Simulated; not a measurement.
# Si2Os2Ho, PBE: a self-consistent calculation at fixed positions

Program: an electronic-structure code (development build), plane waves with its own PAW datasets. The cell is strained, with displaced atoms. It was generated, and needn't be a real material.

## Input

Lengths are in Å, energies in eV and positions fractional. Keys for the starting density, mixing and convergence are left out.

```yaml
crystal:
  lattice:
    - [-0.018192, 4.208146, -0.00179]
    - [4.069656, -0.018192, 0.096084]
    - [1.913137, 2.097075, -4.810685]
  atoms:
    - { symbol: Si, position: [0.411467, 0.400621, 0.224586] }
    - { symbol: Si, position: [0.638059, 0.612959, 0.762325] }
    - { symbol: Os, position: [0.754016, 0.252848, 0.486137] }
    - { symbol: Os, position: [0.241424, 0.742731, 0.50258] }
    - { symbol: Ho, position: [0.024806, 0.973387, 0.04059] }
kpoints:
  mp_grid: { grid: [5, 5, 4], shift: [0.5, 0.0, 0.0] }
magnetization:
  spin_polarized: false
scf:
  occupations: { method: fermi_dirac }
  lower_state_search: "off"
hamiltonian:
  pseudopotentials: { kind: paw }
  xc: pbe
basis:
  ecutwfc: 420
```

## Result

- Free energy: -35360.2262 eV per cell, -7072.0452 eV per atom (its zero depends on the PAW datasets)
- Energy extrapolated to zero smearing: -35359.8626 eV per cell
- Valence electrons: 61
- k-points at the start of the run: 51
- Spin: not polarised

Electrons near each atom are the smooth valence density's integral over a sphere (radii in Å: Si 1.40, Os 1.40, Ho 1.40). The spheres may overlap, only waves up to 11 Å⁻¹ are summed, and the values aren't ionic charges.

| Atom | Electrons |
|---|---|
| Si 1 | 4.15 |
| Si 2 | 4.09 |
| Os 3 | 15.06 |
| Os 4 | 15.06 |
| Ho 5 | 19.03 |

Long-wave Fourier components of the smooth valence density, as its integral over the cell times exp(-iG·r), in electrons:

| h k l | d, Å | Re | Im |
|---|---|---|---|
| 0 0 1 | 4.854 | -8.18 | -5.27 |
| 1 0 1 | 3.862 | 11.9 | -5.98 |
| 1 0 0 | 3.860 | 13.6 | -2.00 |
| 0 1 0 | 3.815 | 11.8 | 2.73 |
| 0 1 1 | 3.689 | 12.4 | -1.36 |
| 1 -1 0 | 2.937 | -3.07 | -4.53 |
| 1 1 1 | 2.911 | -2.71 | -4.72 |
| 0 1 -1 | 2.592 | 13.0 | 4.88 |
| 1 0 2 | 2.566 | 9.24 | -7.59 |
| 1 0 -1 | 2.564 | 11.3 | 1.07 |
| 1 -1 1 | 2.552 | 25.2 | -5.98 |
| 1 1 0 | 2.534 | 27.0 | 0.51 |
| 0 1 2 | 2.476 | 12.6 | -3.81 |
| 1 -1 -1 | 2.476 | 26.0 | -1.31 |

This state isn't known to be the ground state.
